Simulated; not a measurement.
# C2Hf2, PBEsol: a self-consistent calculation at fixed positions

Program: an electronic-structure code (development build), plane waves with its own PAW datasets. The cell is strained, with displaced atoms. It was generated, and needn't be a real material.

## Input

Lengths are in Å, energies in eV and positions fractional. Keys for the starting density, mixing and convergence are left out.

```yaml
crystal:
  lattice:
    - [-4.697221, 2.338216, 2.346918]
    - [2.356505, 0.015898, 2.346809]
    - [2.361139, 2.352009, 0.011264]
  atoms:
    - { symbol: C, position: [0.959066, 0.945717, 0.957459] }
    - { symbol: C, position: [0.475235, 0.521374, 0.455174] }
    - { symbol: Hf, position: [0.273921, 0.679842, 0.770558] }
    - { symbol: Hf, position: [0.775479, 0.164739, 0.317306] }
kpoints:
  mp_grid: { grid: [4, 6, 6], shift: [0.5, 0.5, 0.0] }
magnetization:
  spin_polarized: false
scf:
  occupations: { method: methfessel_paxton, width: 0.1204 }
  lower_state_search: "off"
hamiltonian:
  pseudopotentials: { kind: paw }
  xc: pbesol
basis:
  ecutwfc: 420
```

## Result

- Free energy: -31691.8282 eV per cell, -7922.9571 eV per atom (its zero depends on the PAW datasets)
- Energy extrapolated to zero smearing: -31691.8283 eV per cell
- Valence electrons: 60
- k-points at the start of the run: 72
- Spin: not polarised

Electrons near each atom are the smooth valence density's integral over a sphere (radii in Å: C 1.06, Hf 1.40). The spheres may overlap, only waves up to 11 Å⁻¹ are summed, and the values aren't ionic charges.

| Atom | Electrons |
|---|---|
| C 1 | 3.99 |
| C 2 | 3.94 |
| Hf 3 | 24.30 |
| Hf 4 | 24.49 |

Long-wave Fourier components of the smooth valence density, as its integral over the cell times exp(-iG·r), in electrons:

| h k l | d, Å | Re | Im |
|---|---|---|---|
| 1 0 0 | 5.418 | 0.15 | 0.34 |
| 1 -1 -1 | 2.845 | 2.81 | -2.03 |
| 0 0 1 | 2.827 | -4.71 | 1.31 |
| 0 1 0 | 2.823 | 1.29 | 1.84 |
| 0 1 1 | 2.725 | -27.7 | -5.24 |
| 2 0 0 | 2.709 | -26.9 | 11.7 |
| 1 0 -1 | 2.708 | -27.5 | -4.17 |
| 1 -1 0 | 2.700 | -21.6 | 19.9 |
| 2 -1 -1 | 2.354 | 28.3 | -14.1 |
| 1 0 1 | 2.345 | 28.7 | -10.1 |
| 1 1 0 | 2.344 | 30.3 | 10.4 |
| 1 1 1 | 2.162 | -3.21 | 0.54 |
| 2 0 -1 | 2.152 | 3.57 | 0.15 |
| 2 -1 0 | 2.147 | -0.93 | 0.69 |

This state isn't known to be the ground state.
